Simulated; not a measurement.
# GaS2RbSe, r2SCAN: a self-consistent calculation at fixed positions

Program: an electronic-structure code (development build), plane waves with its own PAW datasets. The cell is a crystal's, with a point defect. It was generated, and needn't be a real material.

## Input

Lengths are in Å, energies in eV and positions fractional. Keys for the starting density, mixing and convergence are left out.

```yaml
crystal:
  lattice:
    - [2.15478, 3.729801, -0.000686]
    - [-2.152213, 3.728319, 0.000338]
    - [-0.00278, -2.486417, 8.088297]
  atoms:
    - { symbol: Ga, position: [0.513745, 0.436136, 0.530261] }
    - { symbol: S, position: [0.203024, 0.240663, 0.681505] }
    - { symbol: S, position: [0.73874, 0.761839, 0.336653] }
    - { symbol: Rb, position: [0.030186, 0.993081, 0.988445] }
    - { symbol: Se, position: [0.112595, 0.073572, 0.392297] }
kpoints:
  mp_grid: { grid: [5, 5, 3], shift: [0.5, 0.0, 0.0] }
magnetization:
  spin_polarized: false
scf:
  occupations: { method: fermi_dirac, width: 0.09 }
  lower_state_search: "off"
hamiltonian:
  pseudopotentials: { kind: paw }
  xc: r2scan
basis:
  ecutwfc: 500
```

## Result

- Free energy: -14357.3772 eV per cell, -2871.4754 eV per atom (its zero depends on the PAW datasets)
- Energy extrapolated to zero smearing: -14357.3305 eV per cell
- Valence electrons: 50
- k-points at the start of the run: 38
- Spin: not polarised

Electrons near each atom are the smooth valence density's integral over a sphere (radii in Å: Ga 1.40, S 1.32, Rb 1.40, Se 1.40). The spheres may overlap, only waves up to 11 Å⁻¹ are summed, and the values aren't ionic charges.

| Atom | Electrons |
|---|---|
| Ga 1 | 11.85 |
| S 2 | 5.31 |
| S 3 | 5.30 |
| Rb 4 | 7.46 |
| Se 5 | 15.13 |

Long-wave Fourier components of the smooth valence density, as its integral over the cell times exp(-iG·r), in electrons:

| h k l | d, Å | Re | Im |
|---|---|---|---|
| 0 0 1 | 8.088 | -21.0 | -6.21 |
| 0 0 2 | 4.044 | 13.3 | 9.77 |
| 1 0 0 | 3.687 | 5.15 | -7.87 |
| 1 1 -1 | 3.686 | 1.73 | 6.23 |
| 0 1 0 | 3.686 | 7.30 | -9.04 |
| 1 0 -1 | 3.567 | 6.34 | 9.88 |
| 1 1 0 | 3.564 | 12.5 | -9.79 |
| 0 1 -1 | 3.564 | 2.14 | 15.8 |
| 1 0 1 | 3.177 | 6.97 | -2.10 |
| 0 1 1 | 3.177 | 7.56 | -0.24 |
| 1 1 -2 | 3.177 | 6.30 | -0.72 |
| 1 0 -2 | 2.958 | -6.12 | -12.2 |
| 1 1 1 | 2.957 | -11.2 | 3.93 |
| 0 1 -2 | 2.956 | -1.05 | -16.7 |

This state isn't known to be the ground state.
